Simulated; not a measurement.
# MgMn2O2H4, PBE: a self-consistent calculation at fixed positions

Program: an electronic-structure code (development build), plane waves with its own PAW datasets. The cell is a known structure type with other elements put in, then strained and with its atoms displaced. It was generated, and needn't be a real material.

## Input

Lengths are in Å, energies in eV and positions fractional. Keys for the starting density, mixing and convergence are left out.

```yaml
crystal:
  lattice:
    - [3.332021, 3.802788, 0.155898]
    - [3.469396, -3.921805, -0.160588]
    - [0.500984, -0.141978, -3.203201]
  atoms:
    - { symbol: Mg, position: [0.988675, 0.002399, 0.005489] }
    - { symbol: Mn, position: [0.247852, 0.247961, 0.446695] }
    - { symbol: Mn, position: [0.761098, 0.755001, 0.560227] }
    - { symbol: O, position: [0.250077, 0.755724, 0.000376] }
    - { symbol: O, position: [0.772037, 0.232981, 0.991121] }
    - { symbol: H, position: [0.409845, 0.800391, 0.964968] }
    - { symbol: H, position: [0.198729, 0.597694, 0.002013] }
    - { symbol: H, position: [0.593159, 0.192678, 0.038798] }
    - { symbol: H, position: [0.799822, 0.402718, 0.968943] }
kpoints:
  mp_grid: { grid: [4, 4, 6], shift: [0.0, 0.0, 0.0] }
magnetization:
  spin_polarized: false
scf:
  occupations: { method: fermi_dirac }
  lower_state_search: "off"
hamiltonian:
  pseudopotentials: { kind: paw }
  xc: pbe
basis:
  ecutwfc: 420
```

## Result

- Free energy: -10904.8019 eV per cell, -1211.6447 eV per atom (its zero depends on the PAW datasets)
- Energy extrapolated to zero smearing: -10904.5179 eV per cell
- Valence electrons: 56
- k-points at the start of the run: 52
- Spin: not polarised

Electrons near each atom are the smooth valence density's integral over a sphere (radii in Å: Mg 1.40, Mn 1.40, O 0.95, H 0.66). The spheres may overlap, only waves up to 11 Å⁻¹ are summed, and the values aren't ionic charges.

| Atom | Electrons |
|---|---|
| Mg 1 | 10.71 |
| Mn 2 | 14.21 |
| Mn 3 | 14.27 |
| O 4 | 6.31 |
| O 5 | 6.24 |
| H 6 | 1.58 |
| H 7 | 1.49 |
| H 8 | 1.25 |
| H 9 | 1.35 |

Long-wave Fourier components of the smooth valence density, as its integral over the cell times exp(-iG·r), in electrons:

| h k l | d, Å | Re | Im |
|---|---|---|---|
| 0 1 0 | 5.119 | 9.32 | -0.08 |
| 1 0 0 | 5.008 | 9.66 | 0.54 |
| 1 -1 0 | 3.851 | 19.8 | 1.28 |
| 1 1 0 | 3.359 | -4.49 | 0.93 |
| 0 0 1 | 3.195 | -1.33 | 0.51 |
| 0 1 1 | 2.947 | -0.37 | -0.12 |
| 1 0 1 | 2.771 | -0.99 | 0.64 |
| 1 0 -1 | 2.622 | 12.7 | 0.54 |
| 1 -1 -1 | 2.565 | -20.2 | 1.86 |
| 0 2 0 | 2.559 | -20.7 | -0.46 |
| 0 1 -1 | 2.523 | 12.5 | 0.32 |
| 1 1 1 | 2.516 | 31.9 | -0.88 |
| 2 0 0 | 2.504 | -20.2 | 3.08 |
| 1 -2 0 | 2.416 | 6.09 | 0.89 |

This state isn't known to be the ground state.
